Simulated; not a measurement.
# AuTb2Si4Al6, PBE: a self-consistent calculation at fixed positions

Program: an electronic-structure code (development build), plane waves with its own PAW datasets. The cell is a crystal's, with a point defect. It was generated, and needn't be a real material.

## Input

Lengths are in Å, energies in eV and positions fractional. Keys for the starting density, mixing and convergence are left out.

```yaml
crystal:
  lattice:
    - [2.076809, 3.612887, 0.002839]
    - [-2.073383, 3.610909, 0.005517]
    - [-0.011905, -2.388539, 16.703697]
  atoms:
    - { symbol: Au, position: [0.947841, 0.010822, 0.990132] }
    - { symbol: Tb, position: [0.47288, 0.36875, 0.320647] }
    - { symbol: Tb, position: [0.575123, 0.555496, 0.711004] }
    - { symbol: Si, position: [0.104394, 0.137053, 0.408044] }
    - { symbol: Si, position: [0.877425, 0.88633, 0.59879] }
    - { symbol: Al, position: [0.693768, 0.680828, 0.023719] }
    - { symbol: Al, position: [0.304695, 0.332718, 0.954512] }
    - { symbol: Si, position: [0.894772, 0.72129, 0.455662] }
    - { symbol: Al, position: [0.095835, 0.3138, 0.547718] }
    - { symbol: Al, position: [0.723304, 0.699818, 0.198646] }
    - { symbol: Si, position: [0.256495, 0.247198, 0.802298] }
    - { symbol: Al, position: [0.108792, 0.060098, 0.140619] }
    - { symbol: Al, position: [0.848842, 0.997156, 0.857649] }
kpoints:
  mp_grid: { grid: [5, 5, 1], shift: [0.0, 0.5, 0.0] }
magnetization:
  spin_polarized: false
scf:
  occupations: { method: gaussian, width: 0.017 }
  lower_state_search: "off"
hamiltonian:
  pseudopotentials: { kind: paw }
  xc: pbe
basis:
  ecutwfc: 420
```

## Result

- Free energy: -38793.1031 eV per cell, -2984.0849 eV per atom (its zero depends on the PAW datasets)
- Energy extrapolated to zero smearing: -38793.0997 eV per cell
- Valence electrons: 91
- k-points at the start of the run: 13
- Spin: not polarised

Electrons near each atom are the smooth valence density's integral over a sphere (radii in Å: Au 1.40, Tb 1.40, Si 1.40, Al 1.40). The spheres may overlap, only waves up to 11 Å⁻¹ are summed, and the values aren't ionic charges.

| Atom | Electrons |
|---|---|
| Au 1 | 18.62 |
| Tb 2 | 16.94 |
| Tb 3 | 16.92 |
| Si 4 | 3.71 |
| Si 5 | 3.52 |
| Al 6 | 2.61 |
| Al 7 | 2.67 |
| Si 8 | 3.63 |
| Al 9 | 2.54 |
| Al 10 | 2.19 |
| Si 11 | 3.59 |
| Al 12 | 2.17 |
| Al 13 | 2.60 |

Long-wave Fourier components of the smooth valence density, as its integral over the cell times exp(-iG·r), in electrons:

| h k l | d, Å | Re | Im |
|---|---|---|---|
| 0 0 1 | 16.706 | 4.64 | 3.66 |
| 0 0 2 | 8.353 | -2.91 | 9.04 |
| 0 0 3 | 5.569 | 36.2 | -5.67 |
| 0 0 4 | 4.177 | 17.6 | 2.00 |
| 1 1 -1 | 3.602 | -7.59 | -1.95 |
| 1 0 0 | 3.591 | -7.01 | 8.11 |
| 0 1 0 | 3.588 | -5.67 | -6.66 |
| 1 1 0 | 3.576 | 24.3 | 5.01 |
| 1 0 -1 | 3.563 | 23.9 | 2.27 |
| 0 1 -1 | 3.559 | 30.2 | 3.83 |
| 1 1 -2 | 3.468 | 12.9 | 3.49 |
| 1 0 1 | 3.460 | 9.85 | 3.93 |
| 0 1 1 | 3.459 | 7.77 | -1.46 |
| 1 1 1 | 3.401 | 23.0 | 2.73 |

This state isn't known to be the ground state.
